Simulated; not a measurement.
# CsZn4As3, a composed functional: a self-consistent calculation at fixed positions

Program: an electronic-structure code (development build), plane waves with its own PAW datasets. The cell is a known structure type with other elements put in, at an estimated volume. It was generated, and needn't be a real material.

## Input

Lengths are in Å, energies in eV and positions fractional. Keys for the starting density, mixing and convergence are left out.

```yaml
crystal:
  lattice:
    - [4.145336, 0.0, 0.0]
    - [0.0, 4.145336, 0.0]
    - [0.0, 0.0, 10.2903]
  atoms:
    - { symbol: Cs, position: [0.0, 0.0, 0.5] }
    - { symbol: Zn, position: [0.0, 0.5, 0.15912] }
    - { symbol: Zn, position: [0.5, 0.0, 0.15912] }
    - { symbol: Zn, position: [0.0, 0.5, 0.84088] }
    - { symbol: Zn, position: [0.5, 0.0, 0.84088] }
    - { symbol: As, position: [0.5, 0.5, 0.29233] }
    - { symbol: As, position: [0.5, 0.5, 0.70767] }
    - { symbol: As, position: [0.0, 0.0, 0.0] }
kpoints:
  mp_grid: { grid: [3, 3, 1], shift: [0, 0, 0] }
magnetization:
  spin_polarized: false
scf:
  occupations: { method: fermi_dirac }
hamiltonian:
  pseudopotentials: { kind: paw }
  xc:
    exchange: hjs_pbesol
    correlation: pbesol
    exx: { coeff: 0.297, omega: 0.173 }
basis:
  ecutwfc: 420
```

## Result

The hybrid ran on the mesh above. Its free energy and density were then corrected to a 4×4×2 mesh, by adding the change that a PBEsol run showed between the two meshes.

- Free energy: -33283.6839 eV per cell, -4160.4605 eV per atom (its zero depends on the PAW datasets)
- Valence electrons: 102
- k-points at the start of the run: 3
- Spin: not polarised

Electrons near each atom are the smooth valence density's integral over a sphere (radii in Å: Cs 1.40, Zn 1.40, As 1.40). The spheres may overlap, only waves up to 11 Å⁻¹ are summed, and the values aren't ionic charges.

| Atom | Electrons |
|---|---|
| Cs 1 | 6.70 |
| Zn 2 | 11.30 |
| Zn 3 | 11.30 |
| Zn 4 | 11.30 |
| Zn 5 | 11.30 |
| As 6 | 14.27 |
| As 7 | 14.27 |
| As 8 | 14.39 |

Long-wave Fourier components of the smooth valence density, as its integral over the cell times exp(-iG·r), in electrons:

| h k l | d, Å | Re | Im |
|---|---|---|---|
| 0 0 1 | 10.290 | 23.7 | 0.00 |
| 0 0 2 | 5.145 | -20.8 | 0.00 |
| 0 1 0 | 4.145 | -7.32 | 0.00 |
| 1 0 0 | 4.145 | -7.32 | 0.00 |
| 0 1 1 | 3.845 | 13.3 | 0.00 |
| 0 1 -1 | 3.845 | 13.3 | 0.00 |
| 1 0 1 | 3.845 | 13.3 | 0.00 |
| 1 0 -1 | 3.845 | 13.3 | 0.00 |
| 0 0 3 | 3.430 | -12.8 | 0.00 |
| 0 1 2 | 3.228 | 32.3 | 0.00 |
| 0 1 -2 | 3.228 | 32.3 | 0.00 |
| 1 0 2 | 3.228 | 32.3 | 0.00 |
| 1 0 -2 | 3.228 | 32.3 | 0.00 |
| 1 1 0 | 2.931 | -0.56 | 0.00 |

This state isn't known to be the ground state.
